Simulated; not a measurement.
# F4Pb, r2SCANh: a self-consistent calculation at fixed positions

Program: an electronic-structure code (development build), plane waves with its own PAW datasets. The cell is a known structure type with other elements put in, at an estimated volume. It was generated, and needn't be a real material.

## Input

Lengths are in Å, energies in eV and positions fractional. Keys for the starting density, mixing and convergence are left out.

```yaml
crystal:
  lattice:
    - [-2.962228, 2.962228, 2.962228]
    - [2.962228, -2.962228, 2.962228]
    - [2.962228, 2.962228, -2.962228]
  atoms:
    - { symbol: F, position: [0.3496, 0.3496, 0.3496] }
    - { symbol: F, position: [0.6504, 0.0, 0.0] }
    - { symbol: F, position: [0.0, 0.0, 0.6504] }
    - { symbol: F, position: [0.0, 0.6504, 0.0] }
    - { symbol: Pb, position: [0.0, 0.0, 0.0] }
kpoints:
  mp_grid: { grid: [3, 3, 3], shift: [0, 0, 0] }
magnetization:
  spin_polarized: false
scf:
  occupations: { method: fermi_dirac }
hamiltonian:
  pseudopotentials: { kind: paw }
  xc: r2scanh
basis:
  ecutwfc: 500
```

## Result

The hybrid ran on the mesh above. Its free energy and density were then corrected to a 4×4×4 mesh, by adding the change that an r2SCAN run showed between the two meshes.

- Free energy: -15153.0948 eV per cell, -3030.6190 eV per atom (its zero depends on the PAW datasets)
- Valence electrons: 42
- k-points at the start of the run: 4
- Spin: not polarised

Electrons near each atom are the smooth valence density's integral over a sphere (radii in Å: F 0.96, Pb 1.40). The spheres may overlap, only waves up to 11 Å⁻¹ are summed, and the values aren't ionic charges.

| Atom | Electrons |
|---|---|
| F 1 | 6.85 |
| F 2 | 6.85 |
| F 3 | 6.85 |
| F 4 | 6.85 |
| Pb 5 | 13.69 |

Long-wave Fourier components of the smooth valence density, as its integral over the cell times exp(-iG·r), in electrons:

| h k l | d, Å | Re | Im |
|---|---|---|---|
| 0 0 1 | 4.189 | 14.6 | 0.00 |
| 0 1 0 | 4.189 | 14.6 | 0.00 |
| 0 1 -1 | 4.189 | 14.6 | 0.00 |
| 1 0 0 | 4.189 | 14.6 | 0.00 |
| 1 0 -1 | 4.189 | 14.6 | 0.00 |
| 1 -1 0 | 4.189 | 14.6 | 0.00 |
| 1 1 -1 | 2.962 | -5.45 | 0.00 |
| 1 -1 1 | 2.962 | -5.45 | 0.00 |
| 1 -1 -1 | 2.962 | -5.45 | 0.00 |
| 0 1 1 | 2.419 | 3.60 | 12.4 |
| 0 1 -2 | 2.419 | 3.60 | 12.4 |
| 0 2 -1 | 2.419 | 3.60 | -12.4 |
| 1 0 1 | 2.419 | 3.60 | 12.4 |
| 1 0 -2 | 2.419 | 3.60 | 12.4 |

This state isn't known to be the ground state.
